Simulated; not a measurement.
# ZnAgP3, r2SCAN: a self-consistent calculation at fixed positions

Program: an electronic-structure code (development build), plane waves with its own PAW datasets. The cell is a known structure type with other elements put in, at an estimated volume. It was generated, and needn't be a real material.

## Input

Lengths are in Å, energies in eV and positions fractional. Keys for the starting density, mixing and convergence are left out.

```yaml
crystal:
  lattice:
    - [4.298208, 0.0, 0.0]
    - [0.0, 4.298208, 0.0]
    - [0.0, 0.0, 4.298208]
  atoms:
    - { symbol: Zn, position: [0.5, 0.5, 0.5] }
    - { symbol: Ag, position: [0.0, 0.0, 0.0] }
    - { symbol: P, position: [0.5, 0.5, 0.0] }
    - { symbol: P, position: [0.0, 0.5, 0.5] }
    - { symbol: P, position: [0.5, 0.0, 0.5] }
kpoints:
  mp_grid: { grid: [4, 4, 4], shift: [0.0, 0.0, 0.0] }
magnetization:
  spin_polarized: false
scf:
  occupations: { method: tetrahedron }
  lower_state_search: "off"
hamiltonian:
  pseudopotentials: { kind: paw }
  xc: r2scan
basis:
  ecutwfc: 500
```

## Result

- Free energy: -13200.4089 eV per cell, -2640.0818 eV per atom (its zero depends on the PAW datasets)
- Valence electrons: 46
- k-points at the start of the run: 10
- Spin: not polarised

Electrons near each atom are the smooth valence density's integral over a sphere (radii in Å: Zn 1.40, Ag 1.40, P 1.39). The spheres may overlap, only waves up to 11 Å⁻¹ are summed, and the values aren't ionic charges.

| Atom | Electrons |
|---|---|
| Zn 1 | 12.91 |
| Ag 2 | 17.96 |
| P 3 | 4.64 |
| P 4 | 4.64 |
| P 5 | 4.64 |

Long-wave Fourier components of the smooth valence density, as its integral over the cell times exp(-iG·r), in electrons:

| h k l | d, Å | Re | Im |
|---|---|---|---|
| 0 0 1 | 4.298 | 2.47 | 0.00 |
| 0 1 0 | 4.298 | 2.47 | 0.00 |
| 1 0 0 | 4.298 | 2.47 | 0.00 |
| 0 1 1 | 3.039 | 19.4 | 0.00 |
| 0 1 -1 | 3.039 | 19.4 | 0.00 |
| 1 0 1 | 3.039 | 19.4 | 0.00 |
| 1 0 -1 | 3.039 | 19.4 | 0.00 |
| 1 1 0 | 3.039 | 19.4 | 0.00 |
| 1 -1 0 | 3.039 | 19.4 | 0.00 |
| 1 1 1 | 2.482 | 6.32 | 0.00 |
| 1 1 -1 | 2.482 | 6.32 | 0.00 |
| 1 -1 1 | 2.482 | 6.32 | 0.00 |
| 1 -1 -1 | 2.482 | 6.32 | 0.00 |
| 0 0 2 | 2.149 | 17.5 | 0.00 |

This state isn't known to be the ground state.
